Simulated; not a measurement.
# Zr2, PBE: a self-consistent calculation at fixed positions

Program: an electronic-structure code (development build), plane waves with its own PAW datasets. The system is an isolated atom, molecule or cluster in a periodic box.

## Input

Lengths are in Å, energies in eV and positions fractional. Keys for the starting density, mixing and convergence are left out.

```yaml
crystal:
  lattice:
    - [14.519277, 0.0, 0.0]
    - [0.0, 14.519277, 0.0]
    - [0.0, 0.0, 14.519277]
  atoms:
    - { symbol: Zr, position: [0.5, 0.5, 0.3732969], spin: 2.0 }
    - { symbol: Zr, position: [0.5, 0.5, 0.6267031] }
kpoints:
  mp_grid: { grid: [1, 1, 1], shift: [0.0, 0.0, 0.0] }
magnetization:
  spin_polarized: true
scf:
  occupations: { method: fermi_dirac }
hamiltonian:
  pseudopotentials: { kind: paw }
  xc: pbe
basis:
  ecutwfc: 420
```

## Result

- Free energy: -8356.8758 eV per cell, -4178.4379 eV per atom (its zero depends on the PAW datasets)
- Energy extrapolated to zero smearing: -8356.7907 eV per cell
- Valence electrons: 24
- k-points at the start of the run: 1
- Spin: collinear
- Total spin moment of the cell: about 6.0 μB

Electrons near each atom are the smooth valence density's integral over a sphere (radii in Å: Zr 1.40). The spheres may overlap, only waves up to 11 Å⁻¹ are summed, and the values aren't ionic charges. The spin moments are the program's own, from other spheres that don't overlap.

| Atom | Electrons | Spin moment, μB |
|---|---|---|
| Zr 1 | 9.82 | 2.11 |
| Zr 2 | 9.82 | 2.11 |

Long-wave Fourier components of the smooth valence density, as its integral over the cell times exp(-iG·r), in electrons:

| h k l | d, Å | Re | Im |
|---|---|---|---|
| 0 0 1 | 14.519 | -16.3 | 0.00 |
| 0 1 0 | 14.519 | -23.0 | 0.00 |
| 1 0 0 | 14.519 | -23.0 | 0.00 |
| 0 1 1 | 10.267 | 15.6 | 0.00 |
| 0 1 -1 | 10.267 | 15.6 | 0.00 |
| 1 0 1 | 10.267 | 15.6 | 0.00 |
| 1 0 -1 | 10.267 | 15.6 | 0.00 |
| 1 1 0 | 10.267 | 22.1 | 0.00 |
| 1 -1 0 | 10.267 | 22.1 | 0.00 |
| 1 1 1 | 8.383 | -15.0 | 0.00 |
| 1 1 -1 | 8.383 | -15.0 | 0.00 |
| 1 -1 1 | 8.383 | -15.0 | 0.00 |
| 1 -1 -1 | 8.383 | -15.0 | 0.00 |
| 0 0 2 | 7.260 | -0.08 | 0.00 |

This state isn't known to be the ground state.
